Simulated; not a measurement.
# CuOCa2Br2, PBE with spin-orbit coupling: a self-consistent calculation at fixed positions

Program: an electronic-structure code (development build), plane waves with its own PAW datasets. The cell is a crystal's, with a point defect. It was generated, and needn't be a real material.

## Input

Lengths are in Å, energies in eV and positions fractional. Keys for the starting density, mixing and convergence are left out.

```yaml
crystal:
  lattice:
    - [0.028597, 3.8777, -0.048174]
    - [3.887957, 0.028597, 0.115507]
    - [1.700973, 2.060461, -8.582261]
  atoms:
    - { symbol: Cu, position: [0.006376, 0.997756, 0.992701], spin: 1, spin_axis: [0.18924, 0.22923, -0.9548] }
    - { symbol: O, position: [0.001113, 0.441169, 0.005045] }
    - { symbol: Ca, position: [0.432625, 0.417847, 0.174375] }
    - { symbol: Ca, position: [0.602388, 0.581003, 0.824001] }
    - { symbol: Br, position: [0.144513, 0.17733, 0.658753] }
    - { symbol: Br, position: [0.82227, 0.838225, 0.353921] }
kpoints:
  mp_grid: { grid: [5, 5, 2], shift: [0.0, 0.5, 0.5] }
magnetization:
  noncollinear: true
  spin_orbit: true
scf:
  occupations: { method: fermi_dirac }
hamiltonian:
  pseudopotentials: { kind: paw_fr }
  xc: pbe
basis:
  ecutwfc: 420
```

## Result

- Free energy: -16400.4329 eV per cell, -2733.4055 eV per atom (its zero depends on the PAW datasets)
- Energy extrapolated to zero smearing: -16400.4051 eV per cell
- Valence electrons: 59
- k-points at the start of the run: 50
- Spin: spinor wavefunctions, with every site's spin moment under 0.01 μB

Electrons near each atom are the smooth valence density's integral over a sphere (radii in Å: Cu 1.40, O 0.95, Ca 1.40, Br 1.40). The spheres may overlap, only waves up to 11 Å⁻¹ are summed, and the values aren't ionic charges.

| Atom | Electrons |
|---|---|
| Cu 1 | 19.01 |
| O 2 | 5.72 |
| Ca 3 | 8.46 |
| Ca 4 | 8.47 |
| Br 5 | 6.10 |
| Br 6 | 6.09 |

Long-wave Fourier components of the smooth valence density, as its integral over the cell times exp(-iG·r), in electrons:

| h k l | d, Å | Re | Im |
|---|---|---|---|
| 0 0 1 | 8.602 | 25.0 | 0.96 |
| 0 0 2 | 4.301 | 10.3 | 1.36 |
| 0 1 0 | 3.837 | 3.69 | -1.82 |
| 1 0 1 | 3.803 | 12.9 | 1.29 |
| 1 0 0 | 3.761 | 13.8 | 1.07 |
| 0 1 1 | 3.740 | 3.76 | -1.11 |
| 0 1 -1 | 3.308 | 4.50 | -2.25 |
| 1 0 2 | 3.250 | 14.2 | 0.15 |
| 1 0 -1 | 3.174 | 13.8 | -2.16 |
| 0 1 2 | 3.129 | 5.63 | 1.04 |
| 0 0 3 | 2.868 | 12.7 | 0.76 |
| 1 1 1 | 2.765 | 25.1 | -2.09 |
| 1 -1 0 | 2.722 | 24.7 | 0.35 |
| 0 1 -2 | 2.655 | 22.1 | -2.73 |

This state isn't known to be the ground state.
